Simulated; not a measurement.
# ISn4O6K, a composed functional: a self-consistent calculation at fixed positions

Program: an electronic-structure code (development build), plane waves with its own PAW datasets. The cell is a slab in vacuum. It was generated, and needn't be a real material.

## Input

Lengths are in Å, energies in eV and positions fractional. Keys for the starting density, mixing and convergence are left out.

```yaml
crystal:
  lattice:
    - [9.540622, 0.0, 0.0]
    - [0.330388, 9.507639, 0.0]
    - [0.0, 0.0, 10.572355]
  atoms:
    - { symbol: I, position: [0.14055, 0.990749, 0.059534] }
    - { symbol: Sn, position: [0.46549, 0.795608, 0.054585] }
    - { symbol: Sn, position: [0.797228, 0.801992, 0.062968] }
    - { symbol: Sn, position: [0.458398, 0.181077, 0.055732] }
    - { symbol: Sn, position: [0.817327, 0.226083, 0.049719] }
    - { symbol: O, position: [0.624247, 0.669133, 0.074279] }
    - { symbol: O, position: [0.88101, 0.687288, 0.168642] }
    - { symbol: O, position: [0.390419, 0.685651, 0.176961] }
    - { symbol: O, position: [0.395043, 0.338879, 0.173441] }
    - { symbol: O, position: [0.88403, 0.325512, 0.1796] }
    - { symbol: O, position: [0.640294, 0.333522, 0.066238] }
    - { symbol: K, position: [0.115782, 0.513346, 0.066081] }
kpoints:
  mp_grid: { grid: [2, 2, 1], shift: [0.0, 0.0, 0.0] }
magnetization:
  spin_polarized: false
scf:
  occupations: { method: fermi_dirac }
  lower_state_search: "off"
hamiltonian:
  pseudopotentials: { kind: paw }
  xc: { exchange: pbe, correlation: none }
basis:
  ecutwfc: 420
```

## Result

- Free energy: -36105.4128 eV per cell, -3008.7844 eV per atom (its zero depends on the PAW datasets)
- Energy extrapolated to zero smearing: -36105.2278 eV per cell
- Valence electrons: 118
- k-points at the start of the run: 4
- Spin: not polarised

Electrons near each atom are the smooth valence density's integral over a sphere (radii in Å: I 1.40, Sn 1.40, O 0.95, K 1.40). The spheres may overlap, only waves up to 11 Å⁻¹ are summed, and the values aren't ionic charges.

| Atom | Electrons |
|---|---|
| I 1 | 14.97 |
| Sn 2 | 12.75 |
| Sn 3 | 12.79 |
| Sn 4 | 12.12 |
| Sn 5 | 12.74 |
| O 6 | 5.57 |
| O 7 | 5.63 |
| O 8 | 5.51 |
| O 9 | 5.37 |
| O 10 | 5.55 |
| O 11 | 5.49 |
| K 12 | 7.75 |

Long-wave Fourier components of the smooth valence density, as its integral over the cell times exp(-iG·r), in electrons:

| h k l | d, Å | Re | Im |
|---|---|---|---|
| 0 0 1 | 10.572 | 93.2 | -53.9 |
| 1 0 0 | 9.535 | -8.19 | 9.53 |
| 0 1 0 | 9.508 | 6.57 | 2.42 |
| 1 0 1 | 7.081 | -3.63 | 11.3 |
| 1 0 -1 | 7.081 | -10.8 | 5.42 |
| 0 1 1 | 7.069 | 13.1 | 6.19 |
| 0 1 -1 | 7.069 | 8.79 | -2.85 |
| 1 1 0 | 6.853 | 3.42 | -9.52 |
| 1 -1 0 | 6.619 | 1.04 | -5.89 |
| 1 1 1 | 5.750 | -0.67 | -9.12 |
| 1 1 -1 | 5.750 | 5.99 | -7.17 |
| 1 -1 1 | 5.610 | -1.56 | -7.09 |
| 1 -1 -1 | 5.610 | 2.68 | -3.94 |
| 0 0 2 | 5.286 | 43.3 | -70.0 |

This state isn't known to be the ground state.
